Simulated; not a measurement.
# O4BrGdBi2, r2SCAN: a self-consistent calculation at fixed positions

Program: an electronic-structure code (development build), plane waves with its own PAW datasets. The cell is a slab in vacuum. It was generated, and needn't be a real material.

## Input

Lengths are in Å, energies in eV and positions fractional. Keys for the starting density, mixing and convergence are left out.

```yaml
crystal:
  lattice:
    - [5.279569, 0.0, 0.0]
    - [-0.291918, -9.209181, 0.0]
    - [0.0, 0.0, 10.777175]
  atoms:
    - { symbol: O, position: [0.120891, 0.840299, 0.195685], spin: 0.0 }
    - { symbol: O, position: [0.614505, 0.845672, 0.196656], spin: 0.0 }
    - { symbol: O, position: [0.10904, 0.147209, 0.193639], spin: 0.0 }
    - { symbol: O, position: [0.60957, 0.148221, 0.193139], spin: 0.0 }
    - { symbol: Br, position: [0.870812, 0.496888, 0.073943], spin: 0.0 }
    - { symbol: Gd, position: [0.871771, 0.996507, 0.062051], spin: 7.0 }
    - { symbol: Bi, position: [0.367882, 0.71821, 0.060039], spin: 0.0 }
    - { symbol: Bi, position: [0.369257, 0.27678, 0.066462], spin: 0.0 }
kpoints:
  mp_grid: { grid: [4, 2, 1], shift: [0.5, 0.0, 0.0] }
magnetization:
  spin_polarized: true
scf:
  occupations: { method: fermi_dirac, width: 0.019 }
hamiltonian:
  pseudopotentials: { kind: paw }
  xc: r2scan
basis:
  ecutwfc: 500
```

## Result

- Free energy: -39228.9488 eV per cell, -4903.6186 eV per atom (its zero depends on the PAW datasets)
- Energy extrapolated to zero smearing: -39228.9485 eV per cell
- Valence electrons: 79
- k-points at the start of the run: 4
- Spin: collinear
- Total spin moment of the cell: about 6.5 μB

Electrons near each atom are the smooth valence density's integral over a sphere (radii in Å: O 0.95, Br 1.40, Gd 1.40, Bi 1.40). The spheres may overlap, only waves up to 11 Å⁻¹ are summed, and the values aren't ionic charges. The spin moments are the program's own, from other spheres that don't overlap.

| Atom | Electrons | Spin moment, μB |
|---|---|---|
| O 1 | 5.38 | -0.56 |
| O 2 | 5.40 | -0.48 |
| O 3 | 5.43 | -0.41 |
| O 4 | 5.41 | -0.45 |
| Br 5 | 6.01 | 0.07 |
| Gd 6 | 15.60 | 6.94 |
| Bi 7 | 12.63 | 0.07 |
| Bi 8 | 12.65 | 0.06 |

Long-wave Fourier components of the smooth valence density, as its integral over the cell times exp(-iG·r), in electrons:

| h k l | d, Å | Re | Im |
|---|---|---|---|
| 0 0 1 | 10.777 | 55.0 | -42.9 |
| 0 1 0 | 9.209 | 18.6 | 0.54 |
| 0 1 1 | 7.001 | 9.08 | -13.9 |
| 0 1 -1 | 7.001 | 9.10 | 14.5 |
| 0 0 2 | 5.389 | 12.8 | -45.5 |
| 1 0 0 | 5.277 | -2.36 | -3.10 |
| 1 0 1 | 4.739 | -2.96 | -2.07 |
| 1 0 -1 | 4.739 | -1.16 | -3.39 |
| 0 1 2 | 4.651 | -6.26 | -10.6 |
| 0 1 -2 | 4.651 | -5.18 | 11.2 |
| 1 -1 0 | 4.642 | 8.29 | 8.80 |
| 0 2 0 | 4.605 | -9.17 | -0.32 |
| 1 1 0 | 4.517 | 8.38 | 9.05 |
| 1 -1 1 | 4.264 | 10.6 | 5.10 |

A later search on this cell and these settings reached a state 2.8 meV per atom lower, so the state above isn't the ground state.
